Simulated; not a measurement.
# SnCs2I6, r2SCAN: a self-consistent calculation at fixed positions

Program: an electronic-structure code (development build), plane waves with its own PAW datasets. The cell is strained, with displaced atoms. It was generated, and needn't be a real material.

## Input

Lengths are in Å, energies in eV and positions fractional. Keys for the starting density, mixing and convergence are left out.

```yaml
crystal:
  lattice:
    - [-0.168782, 5.845163, 5.899118]
    - [5.773496, -0.172004, 5.902339]
    - [5.707099, 5.781987, -0.105606]
  atoms:
    - { symbol: Sn, position: [0.998479, 0.995057, 0.000105] }
    - { symbol: Cs, position: [0.259944, 0.246497, 0.254243] }
    - { symbol: Cs, position: [0.757905, 0.746109, 0.747271] }
    - { symbol: I, position: [0.755862, 0.244402, 0.241823] }
    - { symbol: I, position: [0.246719, 0.74926, 0.250916] }
    - { symbol: I, position: [0.236974, 0.761125, 0.75351] }
    - { symbol: I, position: [0.746292, 0.249407, 0.752111] }
    - { symbol: I, position: [0.241299, 0.251156, 0.752875] }
    - { symbol: I, position: [0.759569, 0.761839, 0.243517] }
kpoints:
  mp_grid: { grid: [3, 3, 3], shift: [0.5, 0.0, 0.0] }
magnetization:
  spin_polarized: false
scf:
  occupations: { method: gaussian, width: 0.0491 }
  lower_state_search: "off"
hamiltonian:
  pseudopotentials: { kind: paw }
  xc: r2scan
basis:
  ecutwfc: 500
```

## Result

- Free energy: -62588.2107 eV per cell, -6954.2456 eV per atom (its zero depends on the PAW datasets)
- Energy extrapolated to zero smearing: -62588.2107 eV per cell
- Valence electrons: 134
- k-points at the start of the run: 14
- Spin: not polarised

Electrons near each atom are the smooth valence density's integral over a sphere (radii in Å: Sn 1.40, Cs 1.40, I 1.40). The spheres may overlap, only waves up to 11 Å⁻¹ are summed, and the values aren't ionic charges.

| Atom | Electrons |
|---|---|
| Sn 1 | 12.04 |
| Cs 2 | 6.66 |
| Cs 3 | 6.66 |
| I 4 | 15.09 |
| I 5 | 15.09 |
| I 6 | 15.10 |
| I 7 | 15.09 |
| I 8 | 15.08 |
| I 9 | 15.11 |

Long-wave Fourier components of the smooth valence density, as the integral over the cell of the density times exp(-iG·r), in electrons:

| h k l | d, Å | Re | Im |
|---|---|---|---|
| 0 1 0 | 6.896 | 14.8 | 0.25 |
| 1 0 0 | 6.892 | 15.6 | 0.16 |
| 0 0 1 | 6.790 | 14.0 | 0.03 |
| 1 1 1 | 6.631 | 15.3 | 0.38 |
| 1 1 0 | 5.952 | 28.1 | 3.10 |
| 1 0 1 | 5.895 | 27.9 | 1.86 |
| 0 1 1 | 5.821 | 28.1 | -0.82 |
| 0 1 -1 | 4.229 | -5.81 | 0.77 |
| 1 -1 0 | 4.228 | -5.71 | -1.51 |
| 1 0 -1 | 4.199 | -5.63 | 0.56 |
| 2 1 1 | 4.149 | -5.76 | 0.56 |
| 1 2 1 | 4.125 | -5.61 | 2.88 |
| 1 1 2 | 4.061 | -5.87 | -1.57 |
| 1 -1 1 | 3.607 | 10.9 | -0.07 |

This state isn't known to be the ground state.
